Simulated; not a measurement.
# V4O10, a composed functional: a self-consistent calculation at fixed positions

Program: an electronic-structure code (development build), plane waves with its own PAW datasets. The cell is strained, with displaced atoms. It was generated, and needn't be a real material.

## Input

Lengths are in Å, energies in eV and positions fractional. Keys for the starting density, mixing and convergence are left out.

```yaml
crystal:
  lattice:
    - [11.24303004, 0.05363238, -0.01570691]
    - [0.02036909, 4.32049389, 0.03726572]
    - [-0.00486394, 0.03038523, 3.53631801]
  atoms:
    - { symbol: V, position: [0.14617162, 0.07224168, 0.01330915] }
    - { symbol: V, position: [0.35245936, 0.90964777, 0.52261705] }
    - { symbol: V, position: [0.85178209, 0.09758931, 0.00753234] }
    - { symbol: V, position: [0.6488322, 0.88781835, 0.49588413] }
    - { symbol: O, position: [0.15906859, 0.46174024, 0.94044254] }
    - { symbol: O, position: [0.3514955, 0.53670054, 0.44320498] }
    - { symbol: O, position: [0.84583928, 0.46009639, 0.93376026] }
    - { symbol: O, position: [0.65636572, 0.54374651, 0.46660558] }
    - { symbol: O, position: [0.49851193, 0.8443521, 0.61114652] }
    - { symbol: O, position: [0.99314668, 0.16104768, 0.07685619] }
    - { symbol: O, position: [0.18903513, 0.03443986, 0.47268605] }
    - { symbol: O, position: [0.292465, 0.96222954, 0.95216359] }
    - { symbol: O, position: [0.8042403, 0.02922077, 0.49496788] }
    - { symbol: O, position: [0.70023737, 0.94824515, 0.96442155] }
kpoints:
  mp_grid: { grid: [2, 4, 5], shift: [0.0, 0.0, 0.5] }
magnetization:
  spin_polarized: false
scf:
  occupations: { method: fermi_dirac }
  lower_state_search: "off"
hamiltonian:
  pseudopotentials: { kind: paw }
  xc: { exchange: b88, correlation: lyp }
basis:
  ecutwfc: 420
```

## Result

- Free energy: -17370.2544 eV per cell, -1240.7325 eV per atom (its zero depends on the PAW datasets)
- Energy extrapolated to zero smearing: -17370.2513 eV per cell
- Valence electrons: 112
- k-points at the start of the run: 22
- Spin: not polarised

Electrons near each atom are the smooth valence density's integral over a sphere (radii in Å: V 1.40, O 0.95). The spheres may overlap, only waves up to 11 Å⁻¹ are summed, and the values aren't ionic charges.

| Atom | Electrons |
|---|---|
| V 1 | 14.79 |
| V 2 | 14.77 |
| V 3 | 15.23 |
| V 4 | 15.24 |
| O 5 | 5.58 |
| O 6 | 5.64 |
| O 7 | 5.73 |
| O 8 | 5.87 |
| O 9 | 5.86 |
| O 10 | 5.89 |
| O 11 | 5.89 |
| O 12 | 5.96 |
| O 13 | 5.86 |
| O 14 | 5.88 |

Long-wave Fourier components of the smooth valence density, as its integral over the cell times exp(-iG·r), in electrons:

| h k l | d, Å | Re | Im |
|---|---|---|---|
| 1 0 0 | 11.243 | 0.71 | 0.44 |
| 2 0 0 | 5.621 | -27.0 | 0.10 |
| 0 1 0 | 4.320 | 38.6 | 2.50 |
| 1 1 0 | 4.045 | 1.22 | -26.9 |
| 1 -1 0 | 4.020 | 1.80 | 24.8 |
| 3 0 0 | 3.748 | -1.38 | -0.36 |
| 0 0 1 | 3.536 | 0.03 | 3.35 |
| 2 1 0 | 3.441 | -8.46 | -1.95 |
| 2 -1 0 | 3.410 | -13.8 | 0.68 |
| 1 0 -1 | 3.376 | 32.8 | 3.94 |
| 1 0 1 | 3.370 | 33.1 | -4.54 |
| 2 0 -1 | 2.997 | 1.41 | 1.13 |
| 2 0 1 | 2.989 | -1.79 | -0.75 |
| 3 1 0 | 2.844 | -0.93 | 16.4 |

This state isn't known to be the ground state.
